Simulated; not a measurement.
# Ta2F4H2, BLYP with spin-orbit coupling: a self-consistent calculation at fixed positions

Program: an electronic-structure code (development build), plane waves with its own PAW datasets. The cell is a known structure type with other elements put in, at an estimated volume. It was generated, and needn't be a real material.

## Input

Lengths are in Å, energies in eV and positions fractional. Keys for the starting density, mixing and convergence are left out.

```yaml
crystal:
  lattice:
    - [5.105723, 0.0, 0.0]
    - [0.0, 4.576674, 0.0]
    - [0.0, 0.0, 3.068361]
  atoms:
    - { symbol: Ta, position: [0.0, 0.2749, 0.0] }
    - { symbol: Ta, position: [0.5, 0.7251, 0.5] }
    - { symbol: F, position: [0.344, 0.4987, 0.0] }
    - { symbol: F, position: [0.844, 0.5013, 0.5] }
    - { symbol: F, position: [0.647, 0.9992, 0.0] }
    - { symbol: F, position: [0.147, 0.0008, 0.5] }
    - { symbol: H, position: [0.5166, 0.1998, 0.0] }
    - { symbol: H, position: [0.0166, 0.8002, 0.5] }
kpoints:
  mp_grid: { grid: [4, 4, 6], shift: [0.5, 0.0, 0.5] }
magnetization:
  noncollinear: true
  spin_orbit: true
scf:
  occupations: { method: fermi_dirac }
hamiltonian:
  pseudopotentials: { kind: paw_fr }
  xc: blyp
basis:
  ecutwfc: 420
```

## Result

- Free energy: -23219.5645 eV per cell, -2902.4456 eV per atom (its zero depends on the PAW datasets)
- Energy extrapolated to zero smearing: -23219.4585 eV per cell
- Valence electrons: 56
- k-points at the start of the run: 18
- Spin: spinor wavefunctions, with every site's spin moment under 0.01 μB

Electrons near each atom are the smooth valence density's integral over a sphere (radii in Å: Ta 1.40, F 0.96, H 0.66). The spheres may overlap, only waves up to 11 Å⁻¹ are summed, and the values aren't ionic charges.

| Atom | Electrons |
|---|---|
| Ta 1 | 11.78 |
| Ta 2 | 11.78 |
| F 3 | 6.92 |
| F 4 | 6.92 |
| F 5 | 6.89 |
| F 6 | 6.89 |
| H 7 | 0.73 |
| H 8 | 0.73 |

Long-wave Fourier components of the smooth valence density, as its integral over the cell times exp(-iG·r), in electrons:

| h k l | d, Å | Re | Im |
|---|---|---|---|
| 0 1 0 | 4.577 | -2.61 | 0.00 |
| 1 1 0 | 3.408 | -0.06 | -13.7 |
| 1 -1 0 | 3.408 | 0.06 | 13.7 |
| 1 0 1 | 2.630 | -1.18 | -0.25 |
| 1 0 -1 | 2.630 | -1.18 | -0.25 |
| 2 0 0 | 2.553 | 5.41 | -0.49 |
| 0 1 1 | 2.549 | 0.00 | -11.5 |
| 0 1 -1 | 2.549 | 0.00 | -11.5 |
| 0 2 0 | 2.288 | 8.55 | 0.00 |
| 1 1 1 | 2.280 | -2.02 | 14.5 |
| 1 1 -1 | 2.280 | -2.02 | 14.5 |
| 1 -1 1 | 2.280 | -2.02 | 14.5 |
| 1 -1 -1 | 2.280 | -2.02 | 14.5 |
| 2 1 0 | 2.229 | -0.15 | -16.6 |

This state isn't known to be the ground state.
